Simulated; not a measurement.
# Mg4Si4Ce2, r2SCAN +U: a self-consistent calculation at fixed positions

Program: an electronic-structure code (development build), plane waves with its own PAW datasets. The cell is strained, with displaced atoms. It was generated, and needn't be a real material.

## Input

Lengths are in Å, energies in eV and positions fractional. Keys for the starting density, mixing and convergence are left out.

```yaml
crystal:
  lattice:
    - [8.423718, -0.035212, -0.044375]
    - [-0.017606, 4.248661, -0.031202]
    - [-0.030097, -0.042324, 5.789812]
  atoms:
    - { symbol: Mg, position: [0.998681, 0.504553, 0.484718] }
    - { symbol: Mg, position: [0.500084, 0.465495, 0.488401] }
    - { symbol: Mg, position: [0.255062, 0.015946, 0.498773] }
    - { symbol: Mg, position: [0.763097, 0.955873, 0.506883] }
    - { symbol: Si, position: [0.253947, 0.502448, 0.24883] }
    - { symbol: Si, position: [0.766192, 0.515649, 0.23794] }
    - { symbol: Si, position: [0.256745, 0.492065, 0.778686] }
    - { symbol: Si, position: [0.755323, 0.495924, 0.768153] }
    - { symbol: Ce, position: [0.012137, 0.973795, 0.985703] }
    - { symbol: Ce, position: [0.49284, 0.020057, 0.972072] }
kpoints:
  mp_grid: { grid: [2, 4, 3], shift: [0.0, 0.5, 0.0] }
magnetization:
  spin_polarized: false
scf:
  occupations: { method: gaussian, width: 0.0158 }
hamiltonian:
  pseudopotentials: { kind: paw }
  xc: r2scan
  hubbard:
    projectors: all-electron-ortho-atomic
    sites: [{ species: Ce, l: f, u_eff: 6.06 }]
basis:
  ecutwfc: 500
```

## Result

- Free energy: -23439.8860 eV per cell, -2343.9886 eV per atom (its zero depends on the PAW datasets)
- Energy extrapolated to zero smearing: -23439.8859 eV per cell
- Valence electrons: 80
- k-points at the start of the run: 12
- Spin: not polarised

Electrons near each atom are the smooth valence density's integral over a sphere (radii in Å: Mg 1.40, Si 1.40, Ce 1.40). The spheres may overlap, only waves up to 11 Å⁻¹ are summed, and the values aren't ionic charges.

| Atom | Electrons |
|---|---|
| Mg 1 | 9.26 |
| Mg 2 | 9.18 |
| Mg 3 | 9.21 |
| Mg 4 | 9.23 |
| Si 5 | 3.41 |
| Si 6 | 3.36 |
| Si 7 | 3.36 |
| Si 8 | 3.33 |
| Ce 9 | 9.22 |
| Ce 10 | 9.22 |

Eigenvalues of the Hubbard occupation matrices (for one spin):

- Ce 9 4f: 0.00 0.00 0.00 0.01 0.01 0.01 0.45
- Ce 10 4f: 0.00 0.00 0.00 0.01 0.01 0.01 0.45

Long-wave Fourier components of the smooth valence density, as its integral over the cell times exp(-iG·r), in electrons:

| h k l | d, Å | Re | Im |
|---|---|---|---|
| 1 0 0 | 8.423 | 0.69 | -1.22 |
| 0 0 1 | 5.789 | -16.6 | 1.13 |
| 1 0 -1 | 4.795 | 0.02 | 0.08 |
| 1 0 1 | 4.748 | -0.67 | -2.05 |
| 0 1 0 | 4.248 | 5.07 | 0.27 |
| 2 0 0 | 4.212 | 5.52 | 2.45 |
| 1 -1 0 | 3.806 | 3.14 | -5.09 |
| 1 1 0 | 3.780 | -3.10 | 2.89 |
| 0 1 -1 | 3.449 | 10.2 | -2.73 |
| 2 0 -1 | 3.423 | 10.1 | -2.08 |
| 0 1 1 | 3.401 | 10.4 | 3.28 |
| 2 0 1 | 3.389 | 10.2 | -2.20 |
| 1 -1 1 | 3.193 | -3.14 | 0.19 |
| 1 1 -1 | 3.191 | 2.91 | -0.67 |

This state isn't known to be the ground state.
